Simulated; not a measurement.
# ScSi2, a composed functional: a self-consistent calculation at fixed positions

Program: an electronic-structure code (development build), plane waves with its own PAW datasets. The cell is a known structure type with other elements put in, at an estimated volume. It was generated, and needn't be a real material.

## Input

Lengths are in Å, energies in eV and positions fractional. Keys for the starting density, mixing and convergence are left out.

```yaml
crystal:
  lattice:
    - [0.0, 2.75868, 2.75868]
    - [2.75868, 0.0, 2.75868]
    - [2.75868, 2.75868, 0.0]
  atoms:
    - { symbol: Sc, position: [0.0, 0.0, 0.0] }
    - { symbol: Si, position: [0.25, 0.25, 0.25] }
    - { symbol: Si, position: [0.75, 0.75, 0.75] }
kpoints:
  mp_grid: { grid: [3, 3, 3], shift: [0, 0, 0] }
magnetization:
  spin_polarized: false
scf:
  occupations: { method: gaussian, width: 0.0502 }
hamiltonian:
  pseudopotentials: { kind: paw }
  xc:
    exchange: pbe
    correlation: pbe
    exx: [{ coeff: 0.31, omega: 1.006 }, { coeff: 0.036 }]
basis:
  ecutwfc: 420
```

## Result

The hybrid ran on the mesh above. Its free energy and density were then corrected to a 6×6×6 mesh, by adding the change that a PBE run showed between the two meshes.

- Free energy: -3406.0715 eV per cell, -1135.3572 eV per atom (its zero depends on the PAW datasets)
- Valence electrons: 19
- k-points at the start of the run: 4
- Spin: not polarised

Electrons near each atom are the smooth valence density's integral over a sphere (radii in Å: Sc 1.40, Si 1.40). The spheres may overlap, only waves up to 11 Å⁻¹ are summed, and the values aren't ionic charges.

| Atom | Electrons |
|---|---|
| Sc 1 | 10.77 |
| Si 2 | 3.82 |
| Si 3 | 3.82 |

Long-wave Fourier components of the smooth valence density, as its integral over the cell times exp(-iG·r), in electrons:

| h k l | d, Å | Re | Im |
|---|---|---|---|
| 0 0 1 | 3.185 | 6.76 | 0.00 |
| 0 1 0 | 3.185 | 6.76 | 0.00 |
| 1 0 0 | 3.185 | 6.76 | 0.00 |
| 1 1 1 | 3.185 | 6.76 | 0.00 |
| 0 1 1 | 2.759 | 4.31 | 0.00 |
| 1 0 1 | 2.759 | 4.31 | 0.00 |
| 1 1 0 | 2.759 | 4.31 | 0.00 |
| 0 1 -1 | 1.951 | 3.87 | 0.00 |
| 1 0 -1 | 1.951 | 3.87 | 0.00 |
| 1 1 2 | 1.951 | 3.87 | 0.00 |
| 1 2 1 | 1.951 | 3.87 | 0.00 |
| 1 -1 0 | 1.951 | 3.87 | 0.00 |
| 2 1 1 | 1.951 | 3.87 | 0.00 |
| 0 1 2 | 1.663 | 2.98 | 0.00 |

This state isn't known to be the ground state.
